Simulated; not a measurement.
# Nb2S2P, r2SCAN: a self-consistent calculation at fixed positions

Program: an electronic-structure code (development build), plane waves with its own PAW datasets. The cell is a known structure type with other elements put in, at an estimated volume. It was generated, and needn't be a real material.

## Input

Lengths are in Å, energies in eV and positions fractional. Keys for the starting density, mixing and convergence are left out.

```yaml
crystal:
  lattice:
    - [1.726781, 2.990865, 0.0]
    - [-1.726781, 2.990865, 0.0]
    - [0.0, -1.99391, 8.953871]
  atoms:
    - { symbol: Nb, position: [0.374, 0.374, 0.122] }
    - { symbol: Nb, position: [0.626, 0.626, 0.878] }
    - { symbol: S, position: [0.23, 0.23, 0.69] }
    - { symbol: S, position: [0.77, 0.77, 0.31] }
    - { symbol: P, position: [0.0, 0.0, 0.0] }
kpoints:
  mp_grid: { grid: [6, 6, 2], shift: [0.5, 0.5, 0.0] }
magnetization:
  spin_polarized: false
scf:
  occupations: { method: gaussian, width: 0.0672 }
  lower_state_search: "off"
hamiltonian:
  pseudopotentials: { kind: paw }
  xc: r2scan
basis:
  ecutwfc: 500
```

## Result

- Free energy: -11701.1473 eV per cell, -2340.2295 eV per atom (its zero depends on the PAW datasets)
- Energy extrapolated to zero smearing: -11701.1446 eV per cell
- Valence electrons: 43
- k-points at the start of the run: 24
- Spin: not polarised

Electrons near each atom are the smooth valence density's integral over a sphere (radii in Å: Nb 1.40, S 1.32, P 1.39). The spheres may overlap, only waves up to 11 Å⁻¹ are summed, and the values aren't ionic charges.

| Atom | Electrons |
|---|---|
| Nb 1 | 11.87 |
| Nb 2 | 11.87 |
| S 3 | 5.26 |
| S 4 | 5.26 |
| P 5 | 6.26 |

Long-wave Fourier components of the smooth valence density, as its integral over the cell times exp(-iG·r), in electrons:

| h k l | d, Å | Re | Im |
|---|---|---|---|
| 0 0 1 | 8.954 | 17.5 | 0.00 |
| 0 0 2 | 4.477 | -1.98 | 0.00 |
| 0 0 3 | 2.985 | -2.35 | 0.00 |
| 0 1 0 | 2.973 | -6.97 | 0.00 |
| 1 0 0 | 2.973 | -6.97 | 0.00 |
| 1 1 -1 | 2.973 | -6.97 | 0.00 |
| 0 1 -1 | 2.919 | -3.28 | 0.00 |
| 1 0 -1 | 2.919 | -3.28 | 0.00 |
| 1 1 0 | 2.919 | -3.27 | 0.00 |
| 0 1 1 | 2.732 | -6.78 | 0.00 |
| 1 0 1 | 2.732 | -6.78 | 0.00 |
| 1 1 -2 | 2.732 | -6.77 | 0.00 |
| 0 1 -2 | 2.613 | 11.3 | 0.00 |
| 1 0 -2 | 2.613 | 11.3 | 0.00 |

This state isn't known to be the ground state.
